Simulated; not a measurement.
# Ni, RPBE: a self-consistent calculation at fixed positions

Program: an electronic-structure code (development build), plane waves with its own PAW datasets. The system is an isolated atom, molecule or cluster in a periodic box.

## Input

Lengths are in Å, energies in eV and positions fractional. Keys for the starting density, mixing and convergence are left out.

```yaml
crystal:
  lattice:
    - [8.901154, 0.0, 0.0]
    - [0.0, 10.13564, 0.0]
    - [0.0, 0.0, 8.45537]
  atoms:
    - { symbol: Ni, position: [0.922351, 0.265515, 0.697934] }
kpoints:
  mp_grid: { grid: [1, 1, 1], shift: [0.0, 0.0, 0.0] }
magnetization:
  spin_polarized: false
scf:
  occupations: { method: gaussian, width: 0.2448 }
  lower_state_search: "off"
hamiltonian:
  pseudopotentials: { kind: paw }
  xc: rpbe
basis:
  ecutwfc: 420
```

## Result

- Free energy: -5840.2058 eV per cell, -5840.2058 eV per atom (its zero depends on the PAW datasets)
- Energy extrapolated to zero smearing: -5839.9832 eV per cell
- Valence electrons: 18
- k-points at the start of the run: 1
- Spin: not polarised

Electrons near each atom are the smooth valence density's integral over a sphere (radii in Å: Ni 1.38). The spheres may overlap, only waves up to 11 Å⁻¹ are summed, and the values aren't ionic charges.

| Atom | Electrons |
|---|---|
| Ni 1 | 16.81 |

Long-wave Fourier components of the smooth valence density, as its integral over the cell times exp(-iG·r), in electrons:

| h k l | d, Å | Re | Im |
|---|---|---|---|
| 0 1 0 | 10.136 | -1.70 | -17.4 |
| 1 0 0 | 8.901 | 15.3 | 8.10 |
| 0 0 1 | 8.455 | -5.53 | 16.3 |
| 1 1 0 | 6.688 | 6.39 | -15.5 |
| 1 -1 0 | 6.688 | -9.27 | 14.0 |
| 0 1 1 | 6.493 | 16.3 | 3.81 |
| 0 1 -1 | 6.493 | -15.2 | 6.89 |
| 1 0 1 | 6.130 | -12.1 | 11.4 |
| 1 0 -1 | 6.130 | 2.65 | -16.4 |
| 1 1 1 | 5.245 | 12.2 | 10.6 |
| 1 1 -1 | 5.245 | -16.1 | -1.02 |
| 1 -1 1 | 5.245 | -9.88 | -12.8 |
| 1 -1 -1 | 5.245 | 15.6 | 4.12 |
| 0 2 0 | 5.068 | -15.7 | 3.11 |

This state isn't known to be the ground state.
